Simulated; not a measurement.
# DyBrBi2O4, a composed functional: a self-consistent calculation at fixed positions

Program: an electronic-structure code (development build), plane waves with its own PAW datasets. The cell is strained, with displaced atoms. It was generated, and needn't be a real material. It carries a charge of +2 e.

## Input

Lengths are in Å, energies in eV and positions fractional. Keys for the starting density, mixing and convergence are left out.

```yaml
crystal:
  lattice:
    - [3.913722, 0.011036, 0.001289]
    - [0.011036, 3.924633, 0.001013]
    - [0.003045, 0.002392, 9.267296]
  atoms:
    - { symbol: Dy, position: [0.987357, 0.992932, 0.008616] }
    - { symbol: Br, position: [0.022366, 0.029427, 0.491145] }
    - { symbol: Bi, position: [0.456385, 0.566176, 0.726369] }
    - { symbol: Bi, position: [0.511838, 0.530009, 0.298024] }
    - { symbol: O, position: [0.518588, 0.008844, 0.845174] }
    - { symbol: O, position: [0.001079, 0.466511, 0.861705] }
    - { symbol: O, position: [0.49649, 0.002095, 0.148115] }
    - { symbol: O, position: [0.998361, 0.465421, 0.147496] }
kpoints:
  mp_grid: { grid: [5, 5, 2], shift: [0.5, 0.5, 0.5] }
magnetization:
  spin_polarized: false
scf:
  occupations: { method: cold, width: 0.0108 }
hamiltonian:
  pseudopotentials: { kind: paw }
  xc: { exchange: r2scan, correlation: pbesol }
total_charge: 2
basis:
  ecutwfc: 500
```

## Result

- Free energy: -40577.7232 eV per cell, -5072.2154 eV per atom (its zero depends on the PAW datasets)
- Energy extrapolated to zero smearing: -40577.7231 eV per cell
- Valence electrons: 79
- k-points at the start of the run: 25
- Spin: not polarised

Electrons near each atom are the smooth valence density's integral over a sphere (radii in Å: Dy 1.40, Br 1.40, Bi 1.40, O 0.95). The spheres may overlap, only waves up to 11 Å⁻¹ are summed, and the values aren't ionic charges.

| Atom | Electrons |
|---|---|
| Dy 1 | 17.53 |
| Br 2 | 5.92 |
| Bi 3 | 12.49 |
| Bi 4 | 12.30 |
| O 5 | 5.62 |
| O 6 | 5.57 |
| O 7 | 5.57 |
| O 8 | 5.55 |

Long-wave Fourier components of the smooth valence density, as the integral over the cell of the density times exp(-iG·r), in electrons:

| h k l | d, Å | Re | Im |
|---|---|---|---|
| 0 0 1 | 9.267 | 20.3 | -0.96 |
| 0 0 2 | 4.634 | -4.78 | 1.77 |
| 0 1 0 | 3.925 | 0.44 | 3.07 |
| 1 0 0 | 3.914 | -0.42 | -0.83 |
| 0 1 1 | 3.615 | 12.0 | -1.62 |
| 0 1 -1 | 3.613 | 15.8 | -0.85 |
| 1 0 1 | 3.606 | 17.3 | 0.82 |
| 1 0 -1 | 3.604 | 12.1 | 3.33 |
| 0 0 3 | 3.089 | 2.39 | -4.71 |
| 0 1 2 | 2.995 | 27.5 | -7.06 |
| 0 1 -2 | 2.994 | 26.8 | -0.07 |
| 1 0 2 | 2.991 | 28.2 | -1.01 |
| 1 0 -2 | 2.989 | 30.8 | 4.84 |
| 1 1 0 | 2.779 | 11.2 | -3.33 |

This state isn't known to be the ground state. Spin polarisation was switched off, and a magnetic state may lie much lower.
